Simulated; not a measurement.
# LiCs2F6Ga, a composed functional: a self-consistent calculation at fixed positions

Program: an electronic-structure code (development build), plane waves with its own PAW datasets. The cell is strained, with displaced atoms. It was generated, and needn't be a real material.

## Input

Lengths are in Å, energies in eV and positions fractional. Keys for the starting density, mixing and convergence are left out.

```yaml
crystal:
  lattice:
    - [3.26793, 5.430216, -0.074435]
    - [-3.193018, 5.386966, -0.022966]
    - [-0.04189, -0.045769, 5.177444]
  atoms:
    - { symbol: Li, position: [0.073289, 0.00813, 0.511423] }
    - { symbol: Cs, position: [0.348399, 0.348927, 0.314619] }
    - { symbol: Cs, position: [0.66024, 0.6367, 0.703061] }
    - { symbol: F, position: [0.108341, 0.146657, 0.763724] }
    - { symbol: F, position: [0.747244, 0.121055, 0.779654] }
    - { symbol: F, position: [0.134476, 0.770872, 0.784484] }
    - { symbol: F, position: [0.280832, 0.823523, 0.237208] }
    - { symbol: F, position: [0.835288, 0.884424, 0.202299] }
    - { symbol: F, position: [0.837592, 0.27396, 0.226614] }
    - { symbol: Ga, position: [0.015702, 0.987606, 0.943451] }
kpoints:
  mp_grid: { grid: [3, 3, 4], shift: [0.0, 0.0, 0.5] }
magnetization:
  spin_polarized: false
scf:
  occupations: { method: fermi_dirac }
  lower_state_search: "off"
hamiltonian:
  pseudopotentials: { kind: paw }
  xc: { exchange: rpw86, correlation: pbe }
basis:
  ecutwfc: 420
```

## Result

- Free energy: -20368.5385 eV per cell, -2036.8538 eV per atom (its zero depends on the PAW datasets)
- Energy extrapolated to zero smearing: -20368.5385 eV per cell
- Valence electrons: 76
- k-points at the start of the run: 18
- Spin: not polarised

Electrons near each atom are the smooth valence density's integral over a sphere (radii in Å: Li 1.40, Cs 1.40, F 0.96, Ga 1.40). The spheres may overlap, only waves up to 11 Å⁻¹ are summed, and the values aren't ionic charges.

| Atom | Electrons |
|---|---|
| Li 1 | 4.46 |
| Cs 2 | 6.67 |
| Cs 3 | 6.67 |
| F 4 | 6.88 |
| F 5 | 6.82 |
| F 6 | 7.06 |
| F 7 | 6.70 |
| F 8 | 6.68 |
| F 9 | 6.67 |
| Ga 10 | 15.89 |

Long-wave Fourier components of the smooth valence density, as its integral over the cell times exp(-iG·r), in electrons:

| h k l | d, Å | Re | Im |
|---|---|---|---|
| 1 0 0 | 5.579 | 21.3 | 0.61 |
| 0 1 0 | 5.513 | 22.5 | 0.91 |
| 1 1 0 | 5.408 | 28.2 | -1.26 |
| 0 0 1 | 5.176 | 10.5 | 4.01 |
| 1 0 -1 | 3.838 | 11.6 | -5.17 |
| 0 1 1 | 3.782 | 11.5 | 7.96 |
| 1 1 -1 | 3.773 | 6.57 | -1.81 |
| 0 1 -1 | 3.765 | 11.9 | -3.67 |
| 1 0 1 | 3.752 | 11.7 | 9.18 |
| 1 1 1 | 3.707 | 15.0 | 6.43 |
| 1 -1 0 | 3.230 | 10.1 | 0.73 |
| 2 1 0 | 3.166 | 9.83 | -4.70 |
| 1 2 0 | 3.130 | 11.6 | 4.27 |
| 2 0 0 | 2.789 | -7.13 | -2.31 |

This state isn't known to be the ground state.
